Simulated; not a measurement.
# Eu2N2, r2SCAN +U: a self-consistent calculation at fixed positions

Program: an electronic-structure code (development build), plane waves with its own PAW datasets. The cell is a known structure type with other elements put in, at an estimated volume. It was generated, and needn't be a real material.

## Input

Lengths are in Å, energies in eV and positions fractional. Keys for the starting density, mixing and convergence are left out.

```yaml
crystal:
  lattice:
    - [5.00888828, 2.50444414, 2.50444414]
    - [2.50444414, 5.00888828, 2.50444414]
    - [2.50444414, 2.50444414, 5.00888828]
  atoms:
    - { symbol: Eu, position: [0.0, 0.0, 0.0], spin: 6.0 }
    - { symbol: Eu, position: [0.5, 0.5, 0.5], spin: 6.0 }
    - { symbol: "N", position: [0.25, 0.25, 0.25] }
    - { symbol: "N", position: [0.75, 0.75, 0.75] }
kpoints:
  mp_grid: { grid: [6, 6, 6], shift: [0.0, 0.0, 0.0] }
magnetization:
  spin_polarized: true
scf:
  occupations: { method: fermi_dirac }
hamiltonian:
  pseudopotentials: { kind: paw }
  xc: r2scan
  hubbard:
    projectors: all-electron-ortho-atomic
    sites: [{ species: Eu, l: f, u_eff: 2.52 }]
basis:
  ecutwfc: 500
```

## Result

- Free energy: -18333.6746 eV per cell, -4583.4186 eV per atom (its zero depends on the PAW datasets)
- Energy extrapolated to zero smearing: -18333.6547 eV per cell
- Valence electrons: 44
- k-points at the start of the run: 112 (the crystal's symmetry wasn't imposed)
- Spin: collinear
- Total spin moment of the cell: about 12.0 μB

Electrons near each atom are the smooth valence density's integral over a sphere (radii in Å: Eu 1.40, N 1.02). The spheres may overlap, only waves up to 11 Å⁻¹ are summed, and the values aren't ionic charges. The spin moments are the program's own, from other spheres that don't overlap.

| Atom | Electrons | Spin moment, μB |
|---|---|---|
| Eu 1 | 14.78 | 6.08 |
| Eu 2 | 14.79 | 6.08 |
| N 3 | 4.83 | -0.28 |
| N 4 | 4.83 | -0.28 |

Long-wave Fourier components of the smooth valence density, as its integral over the cell times exp(-iG·r), in electrons:

| h k l | d, Å | Re | Im |
|---|---|---|---|
| 0 1 1 | 2.892 | 11.7 | 0.00 |
| 1 0 1 | 2.892 | 11.7 | 0.00 |
| 1 1 0 | 2.892 | 11.7 | 0.00 |
| 2 2 2 | 2.892 | 11.7 | 0.00 |
| 1 1 2 | 2.504 | 21.9 | 0.00 |
| 1 2 1 | 2.504 | 21.9 | 0.00 |
| 2 1 1 | 2.504 | 21.9 | 0.00 |
| 0 1 -1 | 1.771 | 12.4 | 0.00 |
| 1 0 -1 | 1.771 | 12.4 | 0.00 |
| 1 -1 0 | 1.771 | 12.4 | 0.00 |
| 2 3 3 | 1.771 | 12.4 | 0.00 |
| 3 3 2 | 1.771 | 12.4 | 0.00 |
| 3 2 3 | 1.771 | 12.4 | 0.00 |
| 1 0 2 | 1.693 | 0.02 | 0.00 |

This state isn't known to be the ground state.
